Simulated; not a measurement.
# SbS4Cu3, a composed functional: a self-consistent calculation at fixed positions

Program: an electronic-structure code (development build), plane waves with its own PAW datasets. The cell matches entry 1538022 of the Crystallography Open Database, at 0.986 times its volume per atom.

## Input

Lengths are in Å, energies in eV and positions fractional. Keys for the starting density, mixing and convergence are left out.

```yaml
crystal:
  lattice:
    - [-2.67710728, 2.67710728, 5.35421456]
    - [2.67710728, -2.67710728, 5.35421456]
    - [2.67710728, 2.67710728, -5.35421456]
  atoms:
    - { symbol: Sb, position: [0.0, 0.0, 0.0] }
    - { symbol: S, position: [0.375, 0.375, 0.5] }
    - { symbol: S, position: [0.625, 0.125, 0.0] }
    - { symbol: S, position: [0.875, 0.875, 0.5] }
    - { symbol: S, position: [0.125, 0.625, 0.0] }
    - { symbol: Cu, position: [0.75, 0.25, 0.5] }
    - { symbol: Cu, position: [0.25, 0.75, 0.5] }
    - { symbol: Cu, position: [0.5, 0.5, 0.0] }
kpoints:
  mp_grid: { grid: [4, 4, 5], shift: [0.5, 0.5, 0.5] }
magnetization:
  spin_polarized: false
scf:
  occupations: { method: fermi_dirac }
  lower_state_search: "off"
hamiltonian:
  pseudopotentials: { kind: paw }
  xc: { exchange: b88, correlation: vwn5 }
basis:
  ecutwfc: 420
```

## Result

- Free energy: -30253.0653 eV per cell, -3781.6332 eV per atom (its zero depends on the PAW datasets)
- Energy extrapolated to zero smearing: -30253.0605 eV per cell
- Valence electrons: 96
- k-points at the start of the run: 26
- Spin: not polarised

Electrons near each atom are the smooth valence density's integral over a sphere (radii in Å: Sb 1.40, S 1.32, Cu 1.40). The spheres may overlap, only waves up to 11 Å⁻¹ are summed, and the values aren't ionic charges.

| Atom | Electrons |
|---|---|
| Sb 1 | 13.45 |
| S 2 | 5.55 |
| S 3 | 5.55 |
| S 4 | 5.55 |
| S 5 | 5.55 |
| Cu 6 | 18.72 |
| Cu 7 | 18.72 |
| Cu 8 | 18.74 |

Long-wave Fourier components of the smooth valence density, as its integral over the cell times exp(-iG·r), in electrons:

| h k l | d, Å | Re | Im |
|---|---|---|---|
| 1 1 -1 | 5.354 | -5.09 | 0.00 |
| 0 1 0 | 4.789 | -5.28 | 0.00 |
| 0 1 -1 | 4.789 | -5.28 | 0.00 |
| 1 0 0 | 4.789 | -5.28 | 0.00 |
| 1 0 -1 | 4.789 | -5.28 | 0.00 |
| 0 0 1 | 3.786 | -5.71 | 0.00 |
| 1 -1 0 | 3.786 | -5.71 | 0.00 |
| 0 2 -1 | 3.091 | 53.4 | -11.2 |
| 1 1 0 | 3.091 | 53.4 | 11.2 |
| 1 1 -2 | 3.091 | 53.4 | 11.2 |
| 2 0 -1 | 3.091 | 53.4 | -11.2 |
| 1 2 -2 | 2.970 | -5.92 | 0.00 |
| 1 2 -1 | 2.970 | -5.92 | 0.00 |
| 2 1 -2 | 2.970 | -5.92 | 0.00 |

This state isn't known to be the ground state.
